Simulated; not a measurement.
# Ge2Ta2Ba, r2SCAN: a self-consistent calculation at fixed positions

Program: an electronic-structure code (development build), plane waves with its own PAW datasets. The cell is a known structure type with other elements put in, then strained and with its atoms displaced. It was generated, and needn't be a real material.

## Input

Lengths are in Å, energies in eV and positions fractional. Keys for the starting density, mixing and convergence are left out.

```yaml
crystal:
  lattice:
    - [0.010655, 4.564108, -0.004924]
    - [4.58375, 0.010655, 0.004157]
    - [2.292351, 2.293129, -5.336401]
  atoms:
    - { symbol: Ge, position: [0.39959, 0.370219, 0.219267] }
    - { symbol: Ge, position: [0.560966, 0.661288, 0.762133] }
    - { symbol: Ta, position: [0.721444, 0.255869, 0.487055] }
    - { symbol: Ta, position: [0.216487, 0.741412, 0.504455] }
    - { symbol: Ba, position: [0.960148, 0.007051, 0.994302] }
kpoints:
  mp_grid: { grid: [4, 4, 4], shift: [0.0, 0.0, 0.5] }
magnetization:
  spin_polarized: false
scf:
  occupations: { method: fermi_dirac }
  lower_state_search: "off"
hamiltonian:
  pseudopotentials: { kind: paw }
  xc: r2scan
basis:
  ecutwfc: 500
```

## Result

- Free energy: -34458.5076 eV per cell, -6891.7015 eV per atom (its zero depends on the PAW datasets)
- Energy extrapolated to zero smearing: -34458.4346 eV per cell
- Valence electrons: 64
- k-points at the start of the run: 32
- Spin: not polarised

Electrons near each atom are the smooth valence density's integral over a sphere (radii in Å: Ge 1.40, Ta 1.40, Ba 1.40). The spheres may overlap, only waves up to 11 Å⁻¹ are summed, and the values aren't ionic charges.

| Atom | Electrons |
|---|---|
| Ge 1 | 13.28 |
| Ge 2 | 13.31 |
| Ta 3 | 11.11 |
| Ta 4 | 11.07 |
| Ba 5 | 7.48 |

Long-wave Fourier components of the smooth valence density, as its integral over the cell times exp(-iG·r), in electrons:

| h k l | d, Å | Re | Im |
|---|---|---|---|
| 0 0 1 | 5.336 | -10.4 | -0.11 |
| 0 1 0 | 4.215 | -9.11 | 1.12 |
| 0 1 1 | 4.209 | -14.4 | 0.75 |
| 1 0 1 | 4.200 | -7.39 | -0.75 |
| 1 0 0 | 4.193 | -14.2 | -1.04 |
| 1 1 1 | 3.242 | 10.2 | -0.64 |
| 1 -1 0 | 3.227 | 7.93 | 2.61 |
| 0 1 -1 | 2.813 | 17.2 | -2.34 |
| 1 0 2 | 2.809 | 14.8 | 3.85 |
| 0 1 2 | 2.808 | 10.9 | 0.24 |
| 1 0 -1 | 2.803 | 8.95 | 0.93 |
| 1 1 2 | 2.771 | 16.3 | 4.10 |
| 1 1 0 | 2.770 | 17.1 | 3.05 |
| 1 -1 1 | 2.765 | 9.28 | 2.00 |

This state isn't known to be the ground state.
